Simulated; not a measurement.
# In10Ti4, r2SCAN: a self-consistent calculation at fixed positions

Program: an electronic-structure code (development build), plane waves with its own PAW datasets. The cell is a slab in vacuum. It was generated, and needn't be a real material.

## Input

Lengths are in Å, energies in eV and positions fractional. Keys for the starting density, mixing and convergence are left out.

```yaml
crystal:
  lattice:
    - [10.055912, 0.0, 0.0]
    - [0.001558, -3.026702, 0.0]
    - [0.0, 0.0, 25.938382]
  atoms:
    - { symbol: In, position: [0.001851, 0.806521, 0.64380492] }
    - { symbol: In, position: [0.492121, 0.978436, 0.44350277] }
    - { symbol: Ti, position: [0.18067, 0.470344, 0.3276997] }
    - { symbol: Ti, position: [0.317122, 0.381557, 0.51839864] }
    - { symbol: Ti, position: [0.81551, 0.367397, 0.57299763] }
    - { symbol: Ti, position: [0.684804, 0.43984, 0.38087429] }
    - { symbol: In, position: [0.061025, 0.885701, 0.53416468] }
    - { symbol: In, position: [0.792326, 0.890868, 0.47990538] }
    - { symbol: In, position: [0.941533, 0.962381, 0.37626222] }
    - { symbol: In, position: [0.191628, 0.975439, 0.424627] }
    - { symbol: In, position: [0.550922, 0.874007, 0.56661491] }
    - { symbol: In, position: [0.282983, 0.852595, 0.62333901] }
    - { symbol: In, position: [0.432162, 0.000298, 0.3326769] }
    - { symbol: In, position: [0.691506, 0.803643, 0.6723003] }
kpoints:
  mp_grid: { grid: [2, 6, 1], shift: [0.5, 0.5, 0.0] }
magnetization:
  spin_polarized: false
scf:
  occupations: { method: fermi_dirac, width: 0.0115 }
  lower_state_search: "off"
hamiltonian:
  pseudopotentials: { kind: paw }
  xc: r2scan
efield:
  axis: 3
  dipole_correction: true
basis:
  ecutwfc: 500
```

## Result

- Free energy: -66133.7721 eV per cell, -4723.8409 eV per atom (its zero depends on the PAW datasets)
- Energy extrapolated to zero smearing: -66133.7683 eV per cell
- Valence electrons: 178
- k-points at the start of the run: 6
- Spin: not polarised

Electrons near each atom are the smooth valence density's integral over a sphere (radii in Å: In 1.40, Ti 1.40). The spheres may overlap, only waves up to 11 Å⁻¹ are summed, and the values aren't ionic charges.

| Atom | Electrons |
|---|---|
| In 1 | 11.49 |
| In 2 | 11.58 |
| Ti 3 | 10.59 |
| Ti 4 | 10.67 |
| Ti 5 | 10.72 |
| Ti 6 | 10.59 |
| In 7 | 11.56 |
| In 8 | 11.55 |
| In 9 | 11.55 |
| In 10 | 11.58 |
| In 11 | 11.51 |
| In 12 | 11.44 |
| In 13 | 11.50 |
| In 14 | 11.36 |

Long-wave Fourier components of the smooth valence density, as its integral over the cell times exp(-iG·r), in electrons:

| h k l | d, Å | Re | Im |
|---|---|---|---|
| 0 0 1 | 25.938 | -136 | -5.67 |
| 0 0 2 | 12.969 | 45.7 | 4.54 |
| 1 0 0 | 10.056 | 0.81 | -2.14 |
| 1 0 1 | 9.376 | -13.5 | 6.29 |
| 1 0 -1 | 9.376 | 11.9 | -4.68 |
| 0 0 3 | 8.646 | 24.6 | 2.91 |
| 1 0 2 | 7.947 | 8.36 | -5.05 |
| 1 0 -2 | 7.947 | -9.10 | 7.98 |
| 1 0 3 | 6.556 | 10.5 | 1.55 |
| 1 0 -3 | 6.556 | -3.04 | -4.42 |
| 0 0 4 | 6.485 | -35.9 | -9.96 |
| 1 0 4 | 5.450 | -19.8 | -1.16 |
| 1 0 -4 | 5.450 | 6.84 | -2.58 |
| 0 0 5 | 5.188 | 6.89 | 11.3 |

This state isn't known to be the ground state.
